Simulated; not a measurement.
# S8Sb2Cu6, PBE: a self-consistent calculation at fixed positions

Program: an electronic-structure code (development build), plane waves with its own PAW datasets. The cell is a slab in vacuum. It was generated, and needn't be a real material.

## Input

Lengths are in Å, energies in eV and positions fractional. Keys for the starting density, mixing and convergence are left out.

```yaml
crystal:
  lattice:
    - [7.460711, 0.0, 0.0]
    - [-4.007101, -6.432937, 0.0]
    - [0.0, 0.0, 14.759443]
  atoms:
    - { symbol: S, position: [0.081917, 0.426602, 0.407215] }
    - { symbol: S, position: [0.101431, 0.939866, 0.085994] }
    - { symbol: S, position: [0.583209, 0.417352, 0.400378] }
    - { symbol: S, position: [0.951645, 0.626071, 0.300532] }
    - { symbol: S, position: [0.740908, 0.278528, 0.202761] }
    - { symbol: S, position: [0.381904, 0.074893, 0.286284] }
    - { symbol: S, position: [0.580009, 0.926409, 0.415289] }
    - { symbol: S, position: [0.862597, 0.080728, 0.288842] }
    - { symbol: Sb, position: [0.749405, 0.292614, 0.023371] }
    - { symbol: Sb, position: [0.063078, 0.914047, 0.239336] }
    - { symbol: Cu, position: [0.406805, 0.119541, 0.121667] }
    - { symbol: Cu, position: [0.909717, 0.106797, 0.130798] }
    - { symbol: Cu, position: [0.707533, 0.75248, 0.354107] }
    - { symbol: Cu, position: [0.270043, 0.74512, 0.34518] }
    - { symbol: Cu, position: [0.903361, 0.613651, 0.123666] }
    - { symbol: Cu, position: [0.222728, 0.233529, 0.351049] }
kpoints:
  mp_grid: { grid: [3, 3, 1], shift: [0.5, 0.5, 0.0] }
magnetization:
  spin_polarized: false
scf:
  occupations: { method: gaussian, width: 0.0109 }
  lower_state_search: "off"
hamiltonian:
  pseudopotentials: { kind: paw }
  xc: pbe
basis:
  ecutwfc: 420
```

## Result

- Free energy: -59925.9691 eV per cell, -3745.3731 eV per atom (its zero depends on the PAW datasets)
- Energy extrapolated to zero smearing: -59925.9685 eV per cell
- Valence electrons: 192
- k-points at the start of the run: 5
- Spin: not polarised

Electrons near each atom are the smooth valence density's integral over a sphere (radii in Å: S 1.32, Sb 1.40, Cu 1.40). The spheres may overlap, only waves up to 11 Å⁻¹ are summed, and the values aren't ionic charges.

| Atom | Electrons |
|---|---|
| S 1 | 5.19 |
| S 2 | 5.79 |
| S 3 | 5.16 |
| S 4 | 5.73 |
| S 5 | 5.33 |
| S 6 | 5.68 |
| S 7 | 5.28 |
| S 8 | 5.36 |
| Sb 9 | 13.09 |
| Sb 10 | 14.04 |
| Cu 11 | 18.90 |
| Cu 12 | 18.43 |
| Cu 13 | 18.70 |
| Cu 14 | 18.95 |
| Cu 15 | 18.70 |
| Cu 16 | 18.60 |

Long-wave Fourier components of the smooth valence density, as its integral over the cell times exp(-iG·r), in electrons:

| h k l | d, Å | Re | Im |
|---|---|---|---|
| 0 0 1 | 14.759 | 9.40 | -137 |
| 0 0 2 | 7.380 | -26.0 | 6.30 |
| 1 -1 0 | 6.573 | 1.15 | -28.4 |
| 0 1 0 | 6.433 | 27.2 | -6.35 |
| 1 0 0 | 6.333 | 26.2 | 6.26 |
| 1 -1 1 | 6.005 | -40.9 | -38.3 |
| 1 -1 -1 | 6.005 | 0.21 | -19.0 |
| 0 1 1 | 5.897 | 16.2 | -52.7 |
| 0 1 -1 | 5.897 | 7.23 | -2.72 |
| 1 0 1 | 5.820 | 13.8 | 2.18 |
| 1 0 -1 | 5.820 | 22.7 | 47.4 |
| 0 0 3 | 4.920 | 28.4 | -50.4 |
| 1 -1 2 | 4.909 | -48.5 | 23.8 |
| 1 -1 -2 | 4.909 | 15.6 | -12.0 |

This state isn't known to be the ground state.
